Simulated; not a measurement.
# TiCs2Se6, r2SCAN +U: a self-consistent calculation at fixed positions

Program: an electronic-structure code (development build), plane waves with its own PAW datasets. The cell is a known structure type with other elements put in, then strained and with its atoms displaced. It was generated, and needn't be a real material.

## Input

Lengths are in Å, energies in eV and positions fractional. Keys for the starting density, mixing and convergence are left out.

```yaml
crystal:
  lattice:
    - [7.126444, -0.006559, 0.003859]
    - [-3.568902, 6.174095, -0.003312]
    - [0.003108, -0.001286, 5.744551]
  atoms:
    - { symbol: Ti, position: [0.996393, 0.000458, 0.00478] }
    - { symbol: Cs, position: [0.667351, 0.329538, 0.306551] }
    - { symbol: Cs, position: [0.326713, 0.669385, 0.695525] }
    - { symbol: Se, position: [0.150711, 0.872223, 0.211111] }
    - { symbol: Se, position: [0.139542, 0.290723, 0.202273] }
    - { symbol: Se, position: [0.71106, 0.854244, 0.209361] }
    - { symbol: Se, position: [0.853373, 0.138997, 0.782161] }
    - { symbol: Se, position: [0.280634, 0.144509, 0.783796] }
    - { symbol: Se, position: [0.850577, 0.709581, 0.789896] }
kpoints:
  mp_grid: { grid: [3, 3, 3], shift: [0.0, 0.0, 0.0] }
magnetization:
  spin_polarized: true
scf:
  occupations: { method: fermi_dirac }
hamiltonian:
  pseudopotentials: { kind: paw }
  xc: r2scan
  hubbard:
    projectors: atomic
    sites: [{ species: Ti, l: d, u_eff: 6.52 }]
    double_counting: amf
basis:
  ecutwfc: 500
```

## Result

- Free energy: -46745.4606 eV per cell, -5193.9401 eV per atom (its zero depends on the PAW datasets)
- Energy extrapolated to zero smearing: -46745.3194 eV per cell
- Valence electrons: 126
- k-points at the start of the run: 14
- Spin: collinear, with every site's spin moment under 0.01 μB

Electrons near each atom are the smooth valence density's integral over a sphere (radii in Å: Ti 1.40, Cs 1.40, Se 1.40). The spheres may overlap, only waves up to 11 Å⁻¹ are summed, and the values aren't ionic charges.

| Atom | Electrons |
|---|---|
| Ti 1 | 13.12 |
| Cs 2 | 6.71 |
| Cs 3 | 6.71 |
| Se 4 | 15.16 |
| Se 5 | 15.16 |
| Se 6 | 15.16 |
| Se 7 | 15.10 |
| Se 8 | 15.09 |
| Se 9 | 15.09 |

Eigenvalues of the Hubbard occupation matrices (spin up; spin down):

- Ti 1 3d: 0.36 0.37 0.37 0.69 0.69; 0.36 0.37 0.37 0.69 0.69

Long-wave Fourier components of the smooth valence density, as its integral over the cell times exp(-iG·r), in electrons:

| h k l | d, Å | Re | Im |
|---|---|---|---|
| 1 -1 0 | 6.176 | 33.5 | 1.00 |
| 0 1 0 | 6.171 | 33.7 | -0.64 |
| 1 0 0 | 6.167 | 32.7 | 0.29 |
| 0 0 1 | 5.745 | 26.4 | 0.18 |
| 1 -1 1 | 4.209 | 24.5 | 1.15 |
| 0 1 -1 | 4.206 | 9.96 | 0.92 |
| 1 0 1 | 4.205 | 9.87 | 0.17 |
| 1 -1 -1 | 4.204 | 11.2 | 0.62 |
| 0 1 1 | 4.204 | 22.9 | -0.62 |
| 1 0 -1 | 4.202 | 24.4 | -0.45 |
| 1 -2 0 | 3.566 | -2.51 | -1.16 |
| 2 -1 0 | 3.563 | -2.85 | 0.95 |
| 1 1 0 | 3.560 | -3.54 | -2.13 |
| 2 -2 0 | 3.088 | -25.3 | -1.15 |

This state isn't known to be the ground state.
